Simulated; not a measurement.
# YbErIrBa2Al2Ge2H2, r2SCAN: a self-consistent calculation at fixed positions

Program: an electronic-structure code (development build), plane waves with its own PAW datasets. The cell is a stack of two films. It was generated, and needn't be a real material.

## Input

Lengths are in Å, energies in eV and positions fractional. Keys for the starting density, mixing and convergence are left out.

```yaml
crystal:
  lattice:
    - [4.369701, 0.003121, -0.004793]
    - [-2.187552, -3.781827, -0.000494]
    - [-0.015383, 0.010712, 14.046888]
  atoms:
    - { symbol: Yb, position: [0.681589, 0.511859, 0.070548] }
    - { symbol: Er, position: [0.00972, 0.178863, 0.200368] }
    - { symbol: Ir, position: [0.34722, 0.833964, 0.138935] }
    - { symbol: Ba, position: [0.325842, 0.558071, 0.546802] }
    - { symbol: Ba, position: [0.331027, 0.554055, 0.898992] }
    - { symbol: Al, position: [0.677294, 0.229271, 0.388364] }
    - { symbol: Al, position: [0.664415, 0.22685, 0.738135] }
    - { symbol: Ge, position: [0.002895, 0.897575, 0.357894] }
    - { symbol: Ge, position: [0.999301, 0.895285, 0.705486] }
    - { symbol: H, position: [0.655525, 0.230091, 0.504241] }
    - { symbol: H, position: [0.654554, 0.217939, 0.858052] }
kpoints:
  mp_grid: { grid: [5, 5, 2], shift: [0.5, 0.5, 0.0] }
magnetization:
  spin_polarized: false
scf:
  occupations: { method: methfessel_paxton, width: 0.0202 }
  lower_state_search: standard
hamiltonian:
  pseudopotentials: { kind: paw }
  xc: r2scan
basis:
  ecutwfc: 500
```

## Result

- Free energy: -59501.7022 eV per cell, -5409.2457 eV per atom (its zero depends on the PAW datasets)
- Energy extrapolated to zero smearing: -59501.7021 eV per cell
- Valence electrons: 119
- k-points at the start of the run: 26
- Spin: not polarised

Electrons near each atom are the smooth valence density's integral over a sphere (radii in Å: Yb 1.40, Er 1.40, Ir 1.40, Ba 1.40, Al 1.40, Ge 1.40, H 0.66). The spheres may overlap, only waves up to 11 Å⁻¹ are summed, and the values aren't ionic charges.

| Atom | Electrons |
|---|---|
| Yb 1 | 22.41 |
| Er 2 | 20.40 |
| Ir 3 | 16.29 |
| Ba 4 | 7.42 |
| Ba 5 | 7.46 |
| Al 6 | 2.27 |
| Al 7 | 2.22 |
| Ge 8 | 13.19 |
| Ge 9 | 13.10 |
| H 10 | 0.72 |
| H 11 | 0.71 |

Long-wave Fourier components of the smooth valence density, as its integral over the cell times exp(-iG·r), in electrons:

| h k l | d, Å | Re | Im |
|---|---|---|---|
| 0 0 1 | 14.047 | 21.9 | -30.7 |
| 0 0 2 | 7.023 | -10.9 | -32.3 |
| 0 0 3 | 4.682 | -8.59 | -20.8 |
| 1 -1 0 | 3.786 | 20.2 | -5.98 |
| 1 0 0 | 3.781 | 17.3 | 0.32 |
| 0 1 0 | 3.780 | 3.87 | 10.0 |
| 1 -1 -1 | 3.656 | -8.84 | -2.69 |
| 1 -1 1 | 3.654 | 1.17 | -4.59 |
| 1 0 -1 | 3.653 | -16.6 | 15.7 |
| 0 1 -1 | 3.652 | -10.4 | 3.82 |
| 0 1 1 | 3.649 | -24.9 | -7.46 |
| 1 0 1 | 3.648 | -14.0 | 0.67 |
| 0 0 4 | 3.512 | -16.1 | 4.90 |
| 1 -1 -2 | 3.334 | -5.88 | -12.3 |

This state isn't known to be the ground state.
